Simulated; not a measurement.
# As4Y4Pd4, a composed functional: a self-consistent calculation at fixed positions

Program: an electronic-structure code (development build), plane waves with its own PAW datasets. The cell is a known structure type with other elements put in, then strained and with its atoms displaced. It was generated, and needn't be a real material.

## Input

Lengths are in Å, energies in eV and positions fractional. Keys for the starting density, mixing and convergence are left out.

```yaml
crystal:
  lattice:
    - [7.027529, -0.004571, -0.109168]
    - [-0.002877, 4.278802, 0.067843]
    - [-0.126087, 0.124488, 7.865659]
  atoms:
    - { symbol: As, position: [0.261953, 0.237659, 0.116445] }
    - { symbol: As, position: [0.228048, 0.746665, 0.607413] }
    - { symbol: As, position: [0.763048, 0.257163, 0.390791] }
    - { symbol: As, position: [0.750874, 0.735196, 0.893084] }
    - { symbol: "Y", position: [0.510283, 0.233893, 0.705135] }
    - { symbol: "Y", position: [0.978026, 0.754098, 0.197221] }
    - { symbol: "Y", position: [0.01239, 0.238903, 0.795213] }
    - { symbol: "Y", position: [0.480037, 0.749273, 0.298761] }
    - { symbol: Pd, position: [0.64819, 0.248907, 0.076814] }
    - { symbol: Pd, position: [0.845223, 0.74828, 0.569771] }
    - { symbol: Pd, position: [0.156999, 0.25475, 0.446129] }
    - { symbol: Pd, position: [0.350328, 0.757414, 0.939405] }
kpoints:
  mp_grid: { grid: [3, 4, 3], shift: [0.5, 0.5, 0.0] }
magnetization:
  spin_polarized: false
scf:
  occupations: { method: methfessel_paxton, width: 0.0491 }
  lower_state_search: "off"
hamiltonian:
  pseudopotentials: { kind: paw }
  xc: { exchange: { b88: 0.87, rpbe: 0.13 }, correlation: pbe }
basis:
  ecutwfc: 420
```

## Result

- Free energy: -62881.6821 eV per cell, -5240.1402 eV per atom (its zero depends on the PAW datasets)
- Energy extrapolated to zero smearing: -62881.6821 eV per cell
- Valence electrons: 176
- k-points at the start of the run: 18
- Spin: not polarised

Electrons near each atom are the smooth valence density's integral over a sphere (radii in Å: As 1.40, Y 1.40, Pd 1.40). The spheres may overlap, only waves up to 11 Å⁻¹ are summed, and the values aren't ionic charges.

| Atom | Electrons |
|---|---|
| As 1 | 14.24 |
| As 2 | 14.29 |
| As 3 | 14.25 |
| As 4 | 14.24 |
| Y 5 | 8.87 |
| Y 6 | 8.88 |
| Y 7 | 8.90 |
| Y 8 | 8.90 |
| Pd 9 | 17.37 |
| Pd 10 | 17.39 |
| Pd 11 | 17.42 |
| Pd 12 | 17.34 |

Long-wave Fourier components of the smooth valence density, as the integral over the cell of the density times exp(-iG·r), in electrons:

| h k l | d, Å | Re | Im |
|---|---|---|---|
| 0 0 1 | 7.860 | -0.71 | -0.56 |
| 1 0 0 | 7.025 | 0.86 | -0.11 |
| 1 0 -1 | 5.322 | -26.2 | -2.09 |
| 1 0 1 | 5.158 | -25.2 | 3.87 |
| 0 1 0 | 4.277 | 0.61 | 0.05 |
| 0 0 2 | 3.930 | 23.9 | -4.25 |
| 0 1 1 | 3.808 | -24.2 | 1.74 |
| 0 1 -1 | 3.708 | 27.4 | 1.43 |
| 1 -1 0 | 3.654 | 0.01 | -4.16 |
| 1 1 0 | 3.652 | -1.80 | -0.63 |
| 2 0 0 | 3.512 | -37.0 | 2.14 |
| 1 0 -2 | 3.477 | 11.9 | -1.68 |
| 1 0 2 | 3.385 | -9.91 | -2.53 |
| 1 -1 -1 | 3.370 | -4.07 | -3.42 |

This state isn't known to be the ground state.
